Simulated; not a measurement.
# Sn2Zn2Au2, r2SCAN: a self-consistent calculation at fixed positions

Program: an electronic-structure code (development build), plane waves with its own PAW datasets. The cell is a known structure type with other elements put in, at an estimated volume. It was generated, and needn't be a real material.

## Input

Lengths are in Å, energies in eV and positions fractional. Keys for the starting density, mixing and convergence are left out.

```yaml
crystal:
  lattice:
    - [2.187687, 3.789185, 0.0]
    - [-2.187687, 3.789185, 0.0]
    - [0.0, 0.0, 6.95888]
  atoms:
    - { symbol: Sn, position: [0.6667, 0.6666, 0.47249] }
    - { symbol: Sn, position: [0.3334, 0.3333, 0.97249] }
    - { symbol: Zn, position: [0.0, 0.0, 0.2498] }
    - { symbol: Zn, position: [0.0, 0.0, 0.7498] }
    - { symbol: Au, position: [0.6667, 0.6666, 0.07] }
    - { symbol: Au, position: [0.3334, 0.3333, 0.57] }
kpoints:
  mp_grid: { grid: [5, 5, 3], shift: [0.0, 0.0, 0.5] }
magnetization:
  spin_polarized: false
scf:
  occupations: { method: cold, width: 0.2412 }
  lower_state_search: "off"
hamiltonian:
  pseudopotentials: { kind: paw }
  xc: r2scan
basis:
  ecutwfc: 500
```

## Result

- Free energy: -45055.0243 eV per cell, -7509.1707 eV per atom (its zero depends on the PAW datasets)
- Energy extrapolated to zero smearing: -45055.0152 eV per cell
- Valence electrons: 90
- k-points at the start of the run: 24
- Spin: not polarised

Electrons near each atom are the smooth valence density's integral over a sphere (radii in Å: Sn 1.40, Zn 1.40, Au 1.40). The spheres may overlap, only waves up to 11 Å⁻¹ are summed, and the values aren't ionic charges.

| Atom | Electrons |
|---|---|
| Sn 1 | 12.43 |
| Sn 2 | 12.43 |
| Zn 3 | 11.12 |
| Zn 4 | 11.12 |
| Au 5 | 18.08 |
| Au 6 | 18.08 |

Long-wave Fourier components of the smooth valence density, as its integral over the cell times exp(-iG·r), in electrons:

| h k l | d, Å | Re | Im |
|---|---|---|---|
| 1 0 0 | 3.789 | -4.77 | 0.01 |
| 0 1 0 | 3.789 | -4.77 | -0.01 |
| 1 1 0 | 3.789 | -4.76 | 0.00 |
| 0 0 2 | 3.479 | 15.8 | -14.1 |
| 1 0 1 | 3.328 | 12.1 | 4.89 |
| 1 0 -1 | 3.328 | -12.0 | 4.90 |
| 0 1 1 | 3.328 | 12.0 | 4.90 |
| 0 1 -1 | 3.328 | -12.1 | 4.89 |
| 1 1 1 | 3.328 | -12.1 | -4.90 |
| 1 1 -1 | 3.328 | 12.1 | -4.90 |
| 1 0 2 | 2.563 | -28.3 | 5.27 |
| 1 0 -2 | 2.563 | -28.3 | -5.26 |
| 0 1 2 | 2.563 | -28.3 | 5.26 |
| 0 1 -2 | 2.563 | -28.3 | -5.27 |

This state isn't known to be the ground state.
